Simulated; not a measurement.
# Ba2NiMoF6, r2SCAN +U: a self-consistent calculation at fixed positions

Program: an electronic-structure code (development build), plane waves with its own PAW datasets. The cell is a known structure type with other elements put in, at an estimated volume. It was generated, and needn't be a real material.

## Input

Lengths are in Å, energies in eV and positions fractional. Keys for the starting density, mixing and convergence are left out.

```yaml
crystal:
  lattice:
    - [0.0, 4.209406, 4.209406]
    - [4.209406, 0.0, 4.209406]
    - [4.209406, 4.209406, 0.0]
  atoms:
    - { symbol: Ba, position: [0.25, 0.25, 0.25] }
    - { symbol: Ba, position: [0.75, 0.75, 0.75] }
    - { symbol: Ni, position: [0.0, 0.0, 0.0] }
    - { symbol: Mo, position: [0.5, 0.5, 0.5] }
    - { symbol: F, position: [0.7395, 0.2605, 0.2605] }
    - { symbol: F, position: [0.2605, 0.7395, 0.2605] }
    - { symbol: F, position: [0.2605, 0.7395, 0.7395] }
    - { symbol: F, position: [0.7395, 0.2605, 0.7395] }
    - { symbol: F, position: [0.2605, 0.2605, 0.7395] }
    - { symbol: F, position: [0.7395, 0.7395, 0.2605] }
kpoints:
  mp_grid: { grid: [4, 4, 4], shift: [0.0, 0.0, 0.0] }
magnetization:
  spin_polarized: false
scf:
  occupations: { method: cold, width: 0.0235 }
  lower_state_search: "off"
hamiltonian:
  pseudopotentials: { kind: paw }
  xc: r2scan
  hubbard:
    projectors: all-electron-ortho-atomic
    sites: [{ species: Ni, l: d, u_eff: 6.66 }]
basis:
  ecutwfc: 500
```

## Result

- Free energy: -27602.7332 eV per cell, -2760.2733 eV per atom (its zero depends on the PAW datasets)
- Energy extrapolated to zero smearing: -27602.7345 eV per cell
- Valence electrons: 94
- k-points at the start of the run: 8
- Spin: not polarised

Electrons near each atom are the smooth valence density's integral over a sphere (radii in Å: Ba 1.40, Ni 1.38, Mo 1.40, F 0.96). The spheres may overlap, only waves up to 11 Å⁻¹ are summed, and the values aren't ionic charges.

| Atom | Electrons |
|---|---|
| Ba 1 | 7.33 |
| Ba 2 | 7.33 |
| Ni 3 | 17.61 |
| Mo 4 | 13.39 |
| F 5 | 6.77 |
| F 6 | 6.77 |
| F 7 | 6.77 |
| F 8 | 6.77 |
| F 9 | 6.77 |
| F 10 | 6.77 |

Eigenvalues of the Hubbard occupation matrices (for one spin):

- Ni 3 3d: 0.94 0.94 0.94 0.96 0.96

Long-wave Fourier components of the smooth valence density, as its integral over the cell times exp(-iG·r), in electrons:

| h k l | d, Å | Re | Im |
|---|---|---|---|
| 0 0 1 | 4.861 | 2.76 | 0.00 |
| 0 1 0 | 4.861 | 2.76 | 0.00 |
| 1 0 0 | 4.861 | 2.76 | 0.00 |
| 1 1 1 | 4.861 | 2.76 | 0.00 |
| 0 1 1 | 4.209 | 27.6 | 0.00 |
| 1 0 1 | 4.209 | 27.6 | 0.00 |
| 1 1 0 | 4.209 | 27.6 | 0.00 |
| 0 1 -1 | 2.977 | 17.6 | 0.00 |
| 1 0 -1 | 2.977 | 17.6 | 0.00 |
| 1 1 2 | 2.977 | 17.6 | 0.00 |
| 1 -1 0 | 2.977 | 17.6 | 0.00 |
| 1 2 1 | 2.977 | 17.6 | 0.00 |
| 2 1 1 | 2.977 | 17.6 | 0.00 |
| 0 1 2 | 2.538 | 6.93 | 0.00 |

This state isn't known to be the ground state.
